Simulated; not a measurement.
# ReAl6MgSr2, a composed functional: a self-consistent calculation at fixed positions

Program: an electronic-structure code (development build), plane waves with its own PAW datasets. The cell is a known structure type with other elements put in, at an estimated volume. It was generated, and needn't be a real material.

## Input

Lengths are in Å, energies in eV and positions fractional. Keys for the starting density, mixing and convergence are left out.

```yaml
crystal:
  lattice:
    - [0.0, 4.413049, 4.413049]
    - [4.413049, 0.0, 4.413049]
    - [4.413049, 4.413049, 0.0]
  atoms:
    - { symbol: Re, position: [0.0, 0.0, 0.0] }
    - { symbol: Al, position: [0.75, 0.25, 0.25] }
    - { symbol: Al, position: [0.25, 0.75, 0.25] }
    - { symbol: Al, position: [0.25, 0.75, 0.75] }
    - { symbol: Al, position: [0.75, 0.25, 0.75] }
    - { symbol: Al, position: [0.25, 0.25, 0.75] }
    - { symbol: Al, position: [0.75, 0.75, 0.25] }
    - { symbol: Mg, position: [0.5, 0.5, 0.5] }
    - { symbol: Sr, position: [0.25, 0.25, 0.25] }
    - { symbol: Sr, position: [0.75, 0.75, 0.75] }
kpoints:
  mp_grid: { grid: [2, 2, 2], shift: [0, 0, 0] }
magnetization:
  spin_polarized: false
scf:
  occupations: { method: fermi_dirac, width: 0.0393 }
hamiltonian:
  pseudopotentials: { kind: paw }
  xc: { preset: r2scan0, exx: 0.375 }
basis:
  ecutwfc: 500
```

## Result

The hybrid ran on the mesh above. Its free energy and density were then corrected to a 4×4×4 mesh, by adding the change that an r2SCAN run showed between the two meshes.

- Free energy: -23143.2919 eV per cell, -2314.3292 eV per atom (its zero depends on the PAW datasets)
- Valence electrons: 63
- k-points at the start of the run: 3
- Spin: not polarised

Electrons near each atom are the smooth valence density's integral over a sphere (radii in Å: Re 1.40, Al 1.40, Mg 1.40, Sr 1.40). The spheres may overlap, only waves up to 11 Å⁻¹ are summed, and the values aren't ionic charges.

| Atom | Electrons |
|---|---|
| Re 1 | 14.83 |
| Al 2 | 2.60 |
| Al 3 | 2.60 |
| Al 4 | 2.60 |
| Al 5 | 2.60 |
| Al 6 | 2.60 |
| Al 7 | 2.60 |
| Mg 8 | 10.28 |
| Sr 9 | 8.24 |
| Sr 10 | 8.24 |

Long-wave Fourier components of the smooth valence density, as its integral over the cell times exp(-iG·r), in electrons:

| h k l | d, Å | Re | Im |
|---|---|---|---|
| 0 0 1 | 5.096 | 3.55 | 0.00 |
| 0 1 0 | 5.096 | 3.55 | 0.00 |
| 1 0 0 | 5.096 | 3.55 | 0.00 |
| 1 1 1 | 5.096 | 3.55 | 0.00 |
| 0 1 1 | 4.413 | 9.28 | 0.00 |
| 1 0 1 | 4.413 | 9.28 | 0.00 |
| 1 1 0 | 4.413 | 9.28 | 0.00 |
| 0 1 -1 | 3.120 | 24.5 | 0.00 |
| 1 0 -1 | 3.120 | 24.5 | 0.00 |
| 1 1 2 | 3.120 | 24.5 | 0.00 |
| 1 -1 0 | 3.120 | 24.5 | 0.00 |
| 1 2 1 | 3.120 | 24.5 | 0.00 |
| 2 1 1 | 3.120 | 24.5 | 0.00 |
| 0 1 2 | 2.661 | 0.55 | 0.00 |

This state isn't known to be the ground state.
